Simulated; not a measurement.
# In2Be2Na2, r2SCAN with spin-orbit coupling: a self-consistent calculation at fixed positions

Program: an electronic-structure code (development build), plane waves with its own PAW datasets. The cell is a known structure type with other elements put in, then strained and with its atoms displaced. It was generated, and needn't be a real material.

## Input

Lengths are in Å, energies in eV and positions fractional. Keys for the starting density, mixing and convergence are left out.

```yaml
crystal:
  lattice:
    - [4.070099, 0.087371, -0.139324]
    - [-1.959384, 3.512102, 0.035414]
    - [-0.313345, -0.08894, 9.327996]
  atoms:
    - { symbol: In, position: [0.31749, 0.671146, 0.246993] }
    - { symbol: In, position: [0.654969, 0.328314, 0.747164] }
    - { symbol: Be, position: [0.333735, 0.6682, 0.744753] }
    - { symbol: Be, position: [0.688394, 0.345955, 0.244526] }
    - { symbol: Na, position: [0.015731, 0.01606, 0.998002] }
    - { symbol: Na, position: [0.012214, 0.979349, 0.498323] }
kpoints:
  mp_grid: { grid: [5, 5, 2], shift: [0.5, 0.5, 0.0] }
magnetization:
  noncollinear: true
  spin_orbit: true
scf:
  occupations: { method: fermi_dirac }
hamiltonian:
  pseudopotentials: { kind: paw_fr }
  xc: r2scan
basis:
  ecutwfc: 500
```

## Result

- Free energy: -14365.8986 eV per cell, -2394.3164 eV per atom (its zero depends on the PAW datasets)
- Energy extrapolated to zero smearing: -14365.8426 eV per cell
- Valence electrons: 48
- k-points at the start of the run: 26
- Spin: spinor wavefunctions, with every site's spin moment under 0.01 μB

Electrons near each atom are the smooth valence density's integral over a sphere (radii in Å: In 1.40, Be 1.31, Na 1.40). The spheres may overlap, only waves up to 11 Å⁻¹ are summed, and the values aren't ionic charges.

| Atom | Electrons |
|---|---|
| In 1 | 11.65 |
| In 2 | 11.65 |
| Be 3 | 1.83 |
| Be 4 | 1.82 |
| Na 5 | 8.25 |
| Na 6 | 8.25 |

Long-wave Fourier components of the smooth valence density, as its integral over the cell times exp(-iG·r), in electrons:

| h k l | d, Å | Re | Im |
|---|---|---|---|
| 0 0 1 | 9.311 | 0.02 | 0.02 |
| 0 0 2 | 4.655 | -7.42 | -0.56 |
| 1 0 0 | 3.591 | 4.99 | -1.93 |
| 0 1 0 | 3.553 | 5.05 | 0.23 |
| 1 -1 0 | 3.464 | 4.09 | -2.16 |
| 1 0 -1 | 3.429 | 13.3 | 1.00 |
| 0 1 -1 | 3.338 | -13.3 | -1.47 |
| 0 1 1 | 3.301 | 13.2 | -1.26 |
| 1 -1 -1 | 3.300 | -12.4 | 0.40 |
| 1 0 1 | 3.276 | -12.9 | -1.70 |
| 1 -1 1 | 3.196 | 12.4 | 2.83 |
| 0 0 3 | 3.104 | -0.03 | 0.03 |
| 1 0 -2 | 2.942 | 20.7 | -1.16 |
| 0 1 -2 | 2.848 | 20.2 | -0.40 |

This state isn't known to be the ground state.
